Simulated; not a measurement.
# W2Ge8, PBE: a self-consistent calculation at fixed positions

Program: an electronic-structure code (development build), plane waves with its own PAW datasets. The cell is a known structure type with other elements put in, then strained and with its atoms displaced. It was generated, and needn't be a real material.

## Input

Lengths are in Å, energies in eV and positions fractional. Keys for the starting density, mixing and convergence are left out.

```yaml
crystal:
  lattice:
    - [6.92599, 0.031307, -0.151848]
    - [0.031307, 7.01576, 0.118973]
    - [-0.087961, 0.068917, 3.766482]
  atoms:
    - { symbol: W, position: [0.011887, 0.979404, 0.026495] }
    - { symbol: W, position: [0.485361, 0.521835, 0.981049] }
    - { symbol: Ge, position: [0.188176, 0.680196, 0.514029] }
    - { symbol: Ge, position: [0.320418, 0.178291, 0.461419] }
    - { symbol: Ge, position: [0.805064, 0.336727, 0.46102] }
    - { symbol: Ge, position: [0.684442, 0.822069, 0.507391] }
    - { symbol: Ge, position: [0.410651, 0.868255, 0.009198] }
    - { symbol: Ge, position: [0.107953, 0.379774, 0.052991] }
    - { symbol: Ge, position: [0.611305, 0.123224, 0.966696] }
    - { symbol: Ge, position: [0.873167, 0.637517, 0.99744] }
kpoints:
  mp_grid: { grid: [3, 3, 5], shift: [0.5, 0.0, 0.0] }
magnetization:
  spin_polarized: false
scf:
  occupations: { method: fermi_dirac }
  lower_state_search: "off"
hamiltonian:
  pseudopotentials: { kind: paw }
  xc: pbe
basis:
  ecutwfc: 420
```

## Result

- Free energy: -55122.2289 eV per cell, -5512.2229 eV per atom (its zero depends on the PAW datasets)
- Energy extrapolated to zero smearing: -55122.1136 eV per cell
- Valence electrons: 140
- k-points at the start of the run: 23
- Spin: not polarised

Electrons near each atom are the smooth valence density's integral over a sphere (radii in Å: W 1.40, Ge 1.40). The spheres may overlap, only waves up to 11 Å⁻¹ are summed, and the values aren't ionic charges.

| Atom | Electrons |
|---|---|
| W 1 | 12.08 |
| W 2 | 12.18 |
| Ge 3 | 12.80 |
| Ge 4 | 12.79 |
| Ge 5 | 12.76 |
| Ge 6 | 12.91 |
| Ge 7 | 13.30 |
| Ge 8 | 13.10 |
| Ge 9 | 13.09 |
| Ge 10 | 13.20 |

Long-wave Fourier components of the smooth valence density, as its integral over the cell times exp(-iG·r), in electrons:

| h k l | d, Å | Re | Im |
|---|---|---|---|
| 0 1 0 | 7.012 | -0.71 | 5.36 |
| 1 0 0 | 6.920 | -3.13 | 0.86 |
| 1 1 0 | 4.951 | -13.8 | 0.02 |
| 1 -1 0 | 4.901 | -11.2 | 0.49 |
| 0 0 1 | 3.762 | 18.0 | -5.91 |
| 0 2 0 | 3.506 | -9.71 | 1.19 |
| 2 0 0 | 3.460 | -4.14 | -0.59 |
| 1 0 -1 | 3.370 | 2.82 | 6.21 |
| 0 1 1 | 3.365 | -5.03 | 4.11 |
| 0 1 -1 | 3.267 | 6.90 | 1.68 |
| 1 0 1 | 3.244 | -3.91 | -4.86 |
| 1 2 0 | 3.140 | -3.61 | 3.86 |
| 2 1 0 | 3.116 | 1.53 | -0.89 |
| 1 -2 0 | 3.115 | 5.70 | -5.08 |

This state isn't known to be the ground state.
